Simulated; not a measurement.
# Pt3Sb4Ca4, PBE: a self-consistent calculation at fixed positions

Program: an electronic-structure code (development build), plane waves with its own PAW datasets. The cell is a crystal's, with a point defect. It was generated, and needn't be a real material.

## Input

Lengths are in Å, energies in eV and positions fractional. Keys for the starting density, mixing and convergence are left out.

```yaml
crystal:
  lattice:
    - [7.350533, 0.10389, -0.037709]
    - [0.062391, 4.489464, -0.0508]
    - [-0.043283, -0.097091, 8.034828]
  atoms:
    - { symbol: Pt, position: [0.294974, 0.255249, 0.397677] }
    - { symbol: Pt, position: [0.259144, 0.680776, 0.890378] }
    - { symbol: Pt, position: [0.73481, 0.22942, 0.100646] }
    - { symbol: Sb, position: [0.122948, 0.212435, 0.062612] }
    - { symbol: Sb, position: [0.385607, 0.743488, 0.550895] }
    - { symbol: Sb, position: [0.634146, 0.242376, 0.446085] }
    - { symbol: Sb, position: [0.854946, 0.810924, 0.920502] }
    - { symbol: Ca, position: [0.038593, 0.229449, 0.682615] }
    - { symbol: Ca, position: [0.470321, 0.731297, 0.187075] }
    - { symbol: Ca, position: [0.503006, 0.276128, 0.819386] }
    - { symbol: Ca, position: [0.96148, 0.728637, 0.328525] }
kpoints:
  mp_grid: { grid: [3, 4, 3], shift: [0.0, 0.5, 0.0] }
magnetization:
  spin_polarized: false
scf:
  occupations: { method: fermi_dirac }
  lower_state_search: "off"
hamiltonian:
  pseudopotentials: { kind: paw }
  xc: pbe
basis:
  ecutwfc: 420
```

## Result

- Free energy: -70780.9153 eV per cell, -6434.6287 eV per atom (its zero depends on the PAW datasets)
- Energy extrapolated to zero smearing: -70780.8230 eV per cell
- Valence electrons: 154
- k-points at the start of the run: 18
- Spin: not polarised

Electrons near each atom are the smooth valence density's integral over a sphere (radii in Å: Pt 1.40, Sb 1.40, Ca 1.40). The spheres may overlap, only waves up to 11 Å⁻¹ are summed, and the values aren't ionic charges.

| Atom | Electrons |
|---|---|
| Pt 1 | 17.16 |
| Pt 2 | 17.04 |
| Pt 3 | 17.06 |
| Sb 4 | 13.16 |
| Sb 5 | 13.27 |
| Sb 6 | 13.27 |
| Sb 7 | 13.23 |
| Ca 8 | 8.48 |
| Ca 9 | 8.58 |
| Ca 10 | 8.66 |
| Ca 11 | 8.40 |

Long-wave Fourier components of the smooth valence density, as its integral over the cell times exp(-iG·r), in electrons:

| h k l | d, Å | Re | Im |
|---|---|---|---|
| 0 0 1 | 8.033 | 11.2 | -8.10 |
| 1 0 0 | 7.348 | -8.82 | -14.9 |
| 1 0 -1 | 5.449 | 10.3 | 8.14 |
| 1 0 1 | 5.395 | 29.3 | 14.4 |
| 0 1 0 | 4.487 | 0.29 | -16.0 |
| 0 0 2 | 4.016 | 23.5 | 16.1 |
| 0 1 -1 | 3.957 | 17.3 | 10.2 |
| 0 1 1 | 3.879 | -12.3 | 5.36 |
| 1 1 0 | 3.878 | 16.7 | 11.5 |
| 1 -1 0 | 3.783 | -4.00 | 7.51 |
| 2 0 0 | 3.674 | -14.2 | 7.55 |
| 1 0 -2 | 3.539 | -15.4 | 1.12 |
| 1 1 -1 | 3.527 | 10.5 | -4.47 |
| 1 0 2 | 3.510 | 8.49 | -3.49 |

This state isn't known to be the ground state.
